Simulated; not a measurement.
# KCe2Li6, r2SCAN: a self-consistent calculation at fixed positions

Program: an electronic-structure code (development build), plane waves with its own PAW datasets. The cell is a known structure type with other elements put in, at an estimated volume. It was generated, and needn't be a real material.

## Input

Lengths are in Å, energies in eV and positions fractional. Keys for the starting density, mixing and convergence are left out.

```yaml
crystal:
  lattice:
    - [0.0, 4.98890561, 0.0]
    - [3.64591888, 0.0, 0.0]
    - [1.82295994, 2.4944528, -9.73310674]
  atoms:
    - { symbol: K, position: [0.0, 0.0, 0.0] }
    - { symbol: Ce, position: [0.32085, 0.82085, 0.3583] }
    - { symbol: Ce, position: [0.67915, 0.17915, 0.6417] }
    - { symbol: Li, position: [0.2264, 0.2264, 0.5472] }
    - { symbol: Li, position: [0.7736, 0.7736, 0.4528] }
    - { symbol: Li, position: [0.6378, 0.39514, 0.20972] }
    - { symbol: Li, position: [0.15248, 0.39514, 0.20972] }
    - { symbol: Li, position: [0.3622, 0.60486, 0.79028] }
    - { symbol: Li, position: [0.84752, 0.60486, 0.79028] }
kpoints:
  mp_grid: { grid: [4, 5, 2], shift: [0.0, 0.0, 0.0] }
magnetization:
  spin_polarized: true
scf:
  occupations: { method: fermi_dirac }
hamiltonian:
  pseudopotentials: { kind: paw }
  xc: r2scan
basis:
  ecutwfc: 500
```

## Result

- Free energy: -15944.2602 eV per cell, -1771.5845 eV per atom (its zero depends on the PAW datasets)
- Energy extrapolated to zero smearing: -15944.1537 eV per cell
- Valence electrons: 51
- k-points at the start of the run: 22
- Spin: collinear
- Total spin moment of the cell: about 3.3 μB

Electrons near each atom are the smooth valence density's integral over a sphere (radii in Å: K 1.40, Ce 1.40, Li 1.40). The spheres may overlap, only waves up to 11 Å⁻¹ are summed, and the values aren't ionic charges. The spin moments are the program's own, from other spheres that don't overlap.

| Atom | Electrons | Spin moment, μB |
|---|---|---|
| K 1 | 7.91 | 0.00 |
| Ce 2 | 9.61 | 1.02 |
| Ce 3 | 9.61 | 1.02 |
| Li 4 | 3.11 | 0.04 |
| Li 5 | 3.11 | 0.04 |
| Li 6 | 2.89 | 0.06 |
| Li 7 | 2.89 | 0.06 |
| Li 8 | 2.89 | 0.06 |
| Li 9 | 2.89 | 0.06 |

Long-wave Fourier components of the smooth valence density, as its integral over the cell times exp(-iG·r), in electrons:

| h k l | d, Å | Re | Im |
|---|---|---|---|
| 0 0 1 | 9.733 | -7.95 | 0.00 |
| 0 0 2 | 4.867 | -0.85 | 0.00 |
| 1 0 0 | 4.833 | 0.12 | 0.00 |
| 1 0 1 | 4.833 | 0.09 | 0.00 |
| 1 0 2 | 3.955 | 17.3 | 0.00 |
| 1 0 -1 | 3.955 | 17.3 | 0.00 |
| 0 1 0 | 3.584 | 5.07 | 0.00 |
| 0 1 1 | 3.584 | 5.07 | 0.00 |
| 0 0 3 | 3.244 | 6.93 | 0.00 |
| 0 1 2 | 3.179 | -2.72 | 0.00 |
| 0 1 -1 | 3.179 | -2.72 | 0.00 |
| 1 0 3 | 3.069 | 0.28 | 0.00 |
| 1 0 -2 | 3.069 | 0.28 | 0.00 |
| 1 -1 0 | 2.944 | 0.40 | 0.00 |

This state isn't known to be the ground state. An open f shell has many self-consistent states, and a run often ends in a higher one.
